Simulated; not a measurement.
# Sc3Ge3Y3, a composed functional: a self-consistent calculation at fixed positions

Program: an electronic-structure code (development build), plane waves with its own PAW datasets. The cell is a known structure type with other elements put in, at an estimated volume. It was generated, and needn't be a real material.

## Input

Lengths are in Å, energies in eV and positions fractional. Keys for the starting density, mixing and convergence are left out.

```yaml
crystal:
  lattice:
    - [3.573683, 6.189797, 0.0]
    - [-3.573683, 6.189797, 0.0]
    - [0.0, 0.0, 4.215134]
  atoms:
    - { symbol: Sc, position: [0.2498, 0.7502, 0.5] }
    - { symbol: Sc, position: [0.7502, 0.0, 0.5] }
    - { symbol: Sc, position: [0.0, 0.2498, 0.5] }
    - { symbol: Ge, position: [0.0, 0.0, 0.0] }
    - { symbol: Ge, position: [0.3333, 0.3334, 0.5] }
    - { symbol: Ge, position: [0.6667, 0.6666, 0.5] }
    - { symbol: "Y", position: [0.5825, 0.4175, 0.0] }
    - { symbol: "Y", position: [0.4175, 0.0, 0.0] }
    - { symbol: "Y", position: [0.0, 0.5825, 0.0] }
kpoints:
  mp_grid: { grid: [3, 3, 4], shift: [0.0, 0.0, 0.5] }
magnetization:
  spin_polarized: false
scf:
  occupations: { method: fermi_dirac }
  lower_state_search: "off"
hamiltonian:
  pseudopotentials: { kind: paw }
  xc: { exchange: r2scan, correlation: pbe }
basis:
  ecutwfc: 500
```

## Result

- Free energy: -30912.9499 eV per cell, -3434.7722 eV per atom (its zero depends on the PAW datasets)
- Energy extrapolated to zero smearing: -30912.7805 eV per cell
- Valence electrons: 108
- k-points at the start of the run: 8
- Spin: not polarised

Electrons near each atom are the smooth valence density's integral over a sphere (radii in Å: Sc 1.40, Ge 1.40, Y 1.40). The spheres may overlap, only waves up to 11 Å⁻¹ are summed, and the values aren't ionic charges.

| Atom | Electrons |
|---|---|
| Sc 1 | 9.65 |
| Sc 2 | 9.65 |
| Sc 3 | 9.65 |
| Ge 4 | 13.30 |
| Ge 5 | 13.33 |
| Ge 6 | 13.33 |
| Y 7 | 8.94 |
| Y 8 | 8.95 |
| Y 9 | 8.94 |

Long-wave Fourier components of the smooth valence density, as its integral over the cell times exp(-iG·r), in electrons:

| h k l | d, Å | Re | Im |
|---|---|---|---|
| 0 1 0 | 6.190 | 2.84 | 0.00 |
| 1 0 0 | 6.190 | 2.85 | 0.00 |
| 1 1 0 | 6.190 | 2.85 | 0.00 |
| 0 0 1 | 4.215 | -13.9 | 0.00 |
| 1 2 0 | 3.574 | 17.3 | 2.77 |
| 1 -1 0 | 3.574 | 17.3 | 2.77 |
| 2 1 0 | 3.574 | 17.3 | -2.77 |
| 0 1 1 | 3.484 | 9.54 | 0.00 |
| 0 1 -1 | 3.484 | 9.54 | 0.00 |
| 1 0 1 | 3.484 | 9.52 | 0.00 |
| 1 0 -1 | 3.484 | 9.52 | 0.00 |
| 1 1 1 | 3.484 | 9.52 | 0.00 |
| 1 1 -1 | 3.484 | 9.52 | 0.00 |
| 0 2 0 | 3.095 | 4.43 | 0.00 |

This state isn't known to be the ground state.
